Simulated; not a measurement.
# Bi4I2O8Lu2N, a composed functional: a self-consistent calculation at fixed positions

Program: an electronic-structure code (development build), plane waves with its own PAW datasets. The cell is a crystal's, with a point defect. It was generated, and needn't be a real material.

## Input

Lengths are in Å, energies in eV and positions fractional. Keys for the starting density, mixing and convergence are left out.

```yaml
crystal:
  lattice:
    - [8.076892, -0.09345, 0.093219]
    - [-0.046725, 3.898989, 0.024766]
    - [4.153354, 0.014332, 9.778062]
  atoms:
    - { symbol: Bi, position: [0.397621, 0.487886, 0.741536] }
    - { symbol: Bi, position: [0.891176, 0.507364, 0.743821] }
    - { symbol: Bi, position: [0.116235, 0.549207, 0.254064] }
    - { symbol: Bi, position: [0.625634, 0.439776, 0.266214] }
    - { symbol: I, position: [0.253336, 0.943221, 0.522401] }
    - { symbol: I, position: [0.763467, 0.987646, 0.525027] }
    - { symbol: O, position: [0.28781, 0.001387, 0.873732] }
    - { symbol: O, position: [0.817649, 0.980375, 0.856815] }
    - { symbol: O, position: [0.03515, 0.492841, 0.880109] }
    - { symbol: O, position: [0.585205, 0.477983, 0.858483] }
    - { symbol: O, position: [0.121709, 0.962618, 0.167309] }
    - { symbol: O, position: [0.650535, 0.035668, 0.158724] }
    - { symbol: O, position: [0.451, 0.451561, 0.151457] }
    - { symbol: O, position: [0.898568, 0.493678, 0.140296] }
    - { symbol: Lu, position: [0.996031, 0.063932, 0.986501] }
    - { symbol: Lu, position: [0.511016, 0.983577, 0.999793] }
    - { symbol: "N", position: [0.983982, 0.48696, 0.518686] }
kpoints:
  mp_grid: { grid: [3, 5, 2], shift: [0.5, 0.0, 0.5] }
magnetization:
  spin_polarized: false
scf:
  occupations: { method: fermi_dirac }
  lower_state_search: "off"
hamiltonian:
  pseudopotentials: { kind: paw }
  xc: { exchange: r2scan, correlation: pbesol }
basis:
  ecutwfc: 500
```

## Result

- Free energy: -99237.3805 eV per cell, -5837.4930 eV per atom (its zero depends on the PAW datasets)
- Energy extrapolated to zero smearing: -99237.3011 eV per cell
- Valence electrons: 197
- k-points at the start of the run: 15
- Spin: not polarised

Electrons near each atom are the smooth valence density's integral over a sphere (radii in Å: Bi 1.40, I 1.40, O 0.95, Lu 1.40, N 1.02). The spheres may overlap, only waves up to 11 Å⁻¹ are summed, and the values aren't ionic charges.

| Atom | Electrons |
|---|---|
| Bi 1 | 12.52 |
| Bi 2 | 12.81 |
| Bi 3 | 12.95 |
| Bi 4 | 13.05 |
| I 5 | 15.09 |
| I 6 | 15.05 |
| O 7 | 5.68 |
| O 8 | 5.74 |
| O 9 | 5.80 |
| O 10 | 5.70 |
| O 11 | 5.82 |
| O 12 | 5.82 |
| O 13 | 5.68 |
| O 14 | 5.74 |
| Lu 15 | 23.11 |
| Lu 16 | 22.70 |
| N 17 | 4.54 |

Long-wave Fourier components of the smooth valence density, as its integral over the cell times exp(-iG·r), in electrons:

| h k l | d, Å | Re | Im |
|---|---|---|---|
| 0 0 1 | 9.729 | 37.1 | 5.34 |
| 1 0 1 | 7.520 | -3.29 | 6.09 |
| 1 0 0 | 7.396 | 7.61 | 7.31 |
| 1 0 2 | 5.116 | 5.95 | 2.88 |
| 1 0 -1 | 4.999 | -2.85 | 0.41 |
| 0 0 2 | 4.864 | 17.6 | -3.28 |
| 2 0 1 | 4.037 | 19.9 | -7.50 |
| 0 1 0 | 3.898 | 18.9 | -3.79 |
| 2 0 2 | 3.760 | 17.4 | 8.48 |
| 2 0 0 | 3.698 | 27.4 | -1.62 |
| 0 1 1 | 3.635 | 17.3 | -7.98 |
| 0 1 -1 | 3.602 | 20.2 | -13.9 |
| 1 0 3 | 3.538 | -4.17 | 8.05 |
| 1 -1 0 | 3.487 | -10.8 | -0.26 |

This state isn't known to be the ground state.
